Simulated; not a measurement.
# Pb2Ge2Sc, r2SCAN: a self-consistent calculation at fixed positions

Program: an electronic-structure code (development build), plane waves with its own PAW datasets. The cell is a known structure type with other elements put in, at an estimated volume. It was generated, and needn't be a real material.

## Input

Lengths are in Å, energies in eV and positions fractional. Keys for the starting density, mixing and convergence are left out.

```yaml
crystal:
  lattice:
    - [0.0, 4.595042, 0.0]
    - [4.595042, 0.0, 0.0]
    - [2.297521, 2.297521, -5.342922]
  atoms:
    - { symbol: Pb, position: [0.75, 0.25, 0.5] }
    - { symbol: Pb, position: [0.25, 0.75, 0.5] }
    - { symbol: Ge, position: [0.38, 0.38, 0.24] }
    - { symbol: Ge, position: [0.62, 0.62, 0.76] }
    - { symbol: Sc, position: [0.0, 0.0, 0.0] }
kpoints:
  mp_grid: { grid: [4, 4, 4], shift: [0.0, 0.0, 0.0] }
magnetization:
  spin_polarized: false
scf:
  occupations: { method: tetrahedron }
  lower_state_search: "off"
hamiltonian:
  pseudopotentials: { kind: paw }
  xc: r2scan
basis:
  ecutwfc: 500
```

## Result

- Free energy: -34584.9837 eV per cell, -6916.9967 eV per atom (its zero depends on the PAW datasets)
- Valence electrons: 67
- k-points at the start of the run: 13
- Spin: not polarised

Electrons near each atom are the smooth valence density's integral over a sphere (radii in Å: Pb 1.40, Ge 1.40, Sc 1.40). The spheres may overlap, only waves up to 11 Å⁻¹ are summed, and the values aren't ionic charges.

| Atom | Electrons |
|---|---|
| Pb 1 | 12.33 |
| Pb 2 | 12.33 |
| Ge 3 | 13.13 |
| Ge 4 | 13.13 |
| Sc 5 | 9.23 |

Long-wave Fourier components of the smooth valence density, as its integral over the cell times exp(-iG·r), in electrons:

| h k l | d, Å | Re | Im |
|---|---|---|---|
| 0 0 1 | 5.343 | -12.0 | 0.00 |
| 0 1 0 | 4.221 | -8.74 | 0.00 |
| 0 1 1 | 4.221 | -8.74 | 0.00 |
| 1 0 0 | 4.221 | -8.74 | 0.00 |
| 1 0 1 | 4.221 | -8.74 | 0.00 |
| 1 1 1 | 3.249 | 10.6 | 0.00 |
| 1 -1 0 | 3.249 | 10.6 | 0.00 |
| 0 1 2 | 2.815 | 17.8 | 0.00 |
| 0 1 -1 | 2.815 | 17.8 | 0.00 |
| 1 0 2 | 2.815 | 17.8 | 0.00 |
| 1 0 -1 | 2.815 | 17.8 | 0.00 |
| 1 1 0 | 2.776 | 20.8 | 0.00 |
| 1 1 2 | 2.776 | 20.8 | 0.00 |
| 1 -1 1 | 2.776 | 20.8 | 0.00 |

This state isn't known to be the ground state.
